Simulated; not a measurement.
# K4P4Na2Co2, r2SCAN: a self-consistent calculation at fixed positions

Program: an electronic-structure code (development build), plane waves with its own PAW datasets. The cell is a known structure type with other elements put in, then strained and with its atoms displaced. It was generated, and needn't be a real material.

## Input

Lengths are in Å, energies in eV and positions fractional. Keys for the starting density, mixing and convergence are left out.

```yaml
crystal:
  lattice:
    - [0.005893, 0.004395, 6.531874]
    - [6.569074, 0.002978, 0.005912]
    - [3.284927, 7.349829, -3.258042]
  atoms:
    - { symbol: K, position: [0.816251, 0.423823, 0.638279] }
    - { symbol: K, position: [0.141253, 0.575818, 0.348698] }
    - { symbol: K, position: [0.645186, 0.057654, 0.356118] }
    - { symbol: K, position: [0.333336, 0.903059, 0.649397] }
    - { symbol: P, position: [0.600137, 0.612692, 0.171522] }
    - { symbol: P, position: [0.439682, 0.42961, 0.799241] }
    - { symbol: P, position: [0.9511, 0.781063, 0.7949] }
    - { symbol: P, position: [0.093725, 0.134018, 0.206647] }
    - { symbol: Na, position: [0.259997, 0.990125, 0.038258] }
    - { symbol: Na, position: [0.806597, 0.998426, 0.000609] }
    - { symbol: Co, position: [0.841308, 0.584627, 0.024979] }
    - { symbol: Co, position: [0.247672, 0.49602, 0.006122] }
kpoints:
  mp_grid: { grid: [3, 3, 3], shift: [0.5, 0.5, 0.0] }
magnetization:
  spin_polarized: false
scf:
  occupations: { method: fermi_dirac }
  lower_state_search: "off"
hamiltonian:
  pseudopotentials: { kind: paw }
  xc: r2scan
basis:
  ecutwfc: 500
```

## Result

- Free energy: -22446.4016 eV per cell, -1870.5335 eV per atom (its zero depends on the PAW datasets)
- Energy extrapolated to zero smearing: -22446.2377 eV per cell
- Valence electrons: 108
- k-points at the start of the run: 14
- Spin: not polarised

Electrons near each atom are the smooth valence density's integral over a sphere (radii in Å: K 1.40, P 1.39, Na 1.40, Co 1.39). The spheres may overlap, only waves up to 11 Å⁻¹ are summed, and the values aren't ionic charges.

| Atom | Electrons |
|---|---|
| K 1 | 7.84 |
| K 2 | 7.88 |
| K 3 | 7.84 |
| K 4 | 7.89 |
| P 5 | 4.33 |
| P 6 | 4.16 |
| P 7 | 4.44 |
| P 8 | 4.29 |
| Na 9 | 8.40 |
| Na 10 | 8.47 |
| Co 11 | 16.38 |
| Co 12 | 16.29 |

Long-wave Fourier components of the smooth valence density, as its integral over the cell times exp(-iG·r), in electrons:

| h k l | d, Å | Re | Im |
|---|---|---|---|
| 0 0 1 | 7.351 | 35.1 | -5.15 |
| 0 1 1 | 6.000 | -16.0 | 6.15 |
| 0 1 0 | 5.995 | -16.3 | 11.6 |
| 1 0 0 | 5.972 | 10.6 | -2.76 |
| 1 0 -1 | 5.966 | 10.9 | -0.76 |
| 1 1 0 | 4.636 | -10.3 | 6.39 |
| 1 -1 -1 | 4.628 | 8.36 | 0.55 |
| 0 1 2 | 3.930 | -8.43 | 7.42 |
| 0 1 -1 | 3.926 | -11.5 | 8.83 |
| 1 1 1 | 3.924 | -1.36 | 13.2 |
| 1 0 1 | 3.922 | 9.34 | -5.10 |
| 1 1 -1 | 3.918 | -15.4 | 1.73 |
| 1 0 -2 | 3.917 | 8.69 | 0.40 |
| 1 -1 0 | 3.917 | -10.0 | -2.99 |

This state isn't known to be the ground state.
